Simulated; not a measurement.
# Sn2ZnNa6, LDA: a self-consistent calculation at fixed positions

Program: an electronic-structure code (development build), plane waves with its own PAW datasets. The cell is strained, with displaced atoms. It was generated, and needn't be a real material.

## Input

Lengths are in Å, energies in eV and positions fractional. Keys for the starting density, mixing and convergence are left out.

```yaml
crystal:
  lattice:
    - [0.107092, 5.570189, 0.107996]
    - [4.894988, -2.68651, -0.02446]
    - [1.230384, -0.156409, -9.635836]
  atoms:
    - { symbol: Sn, position: [0.159296, 0.304029, 0.741303] }
    - { symbol: Sn, position: [0.833511, 0.716899, 0.243759] }
    - { symbol: Zn, position: [0.998225, 0.993614, 0.999828] }
    - { symbol: Na, position: [0.471321, 0.934813, 0.730304] }
    - { symbol: Na, position: [0.531078, 0.06642, 0.284811] }
    - { symbol: Na, position: [0.292287, 0.592704, 0.067387] }
    - { symbol: Na, position: [0.711694, 0.418789, 0.931815] }
    - { symbol: Na, position: [0.17009, 0.332967, 0.409371] }
    - { symbol: Na, position: [0.819233, 0.644727, 0.581554] }
kpoints:
  mp_grid: { grid: [4, 4, 2], shift: [0.5, 0.5, 0.5] }
magnetization:
  spin_polarized: false
scf:
  occupations: { method: gaussian, width: 0.2417 }
  lower_state_search: "off"
hamiltonian:
  pseudopotentials: { kind: paw }
  xc: lda
basis:
  ecutwfc: 420
```

## Result

- Free energy: -23806.2034 eV per cell, -2645.1337 eV per atom (its zero depends on the PAW datasets)
- Energy extrapolated to zero smearing: -23806.1859 eV per cell
- Valence electrons: 94
- k-points at the start of the run: 16
- Spin: not polarised

Electrons near each atom are the smooth valence density's integral over a sphere (radii in Å: Sn 1.40, Zn 1.40, Na 1.40). The spheres may overlap, only waves up to 11 Å⁻¹ are summed, and the values aren't ionic charges.

| Atom | Electrons |
|---|---|
| Sn 1 | 12.23 |
| Sn 2 | 12.28 |
| Zn 3 | 11.11 |
| Na 4 | 8.26 |
| Na 5 | 8.25 |
| Na 6 | 8.26 |
| Na 7 | 8.25 |
| Na 8 | 8.22 |
| Na 9 | 8.21 |

Long-wave Fourier components of the smooth valence density, as its integral over the cell times exp(-iG·r), in electrons:

| h k l | d, Å | Re | Im |
|---|---|---|---|
| 0 0 1 | 9.638 | 9.34 | -0.23 |
| 1 0 0 | 4.934 | 10.0 | 0.79 |
| 0 1 0 | 4.909 | -3.48 | 0.64 |
| 0 0 2 | 4.819 | -9.25 | -0.25 |
| 1 -1 0 | 4.753 | 13.4 | 0.71 |
| 0 1 1 | 4.607 | 15.0 | 0.82 |
| 1 0 1 | 4.442 | 11.2 | 0.39 |
| 1 -1 -1 | 4.426 | 8.32 | 1.25 |
| 1 0 -1 | 4.343 | -4.90 | 0.51 |
| 0 1 -1 | 4.173 | -7.83 | 3.92 |
| 1 -1 1 | 4.116 | -3.67 | -2.23 |
| 0 1 2 | 3.670 | 7.96 | 2.47 |
| 1 -1 -2 | 3.550 | 9.37 | -0.69 |
| 1 0 2 | 3.496 | 12.9 | -0.89 |

This state isn't known to be the ground state.
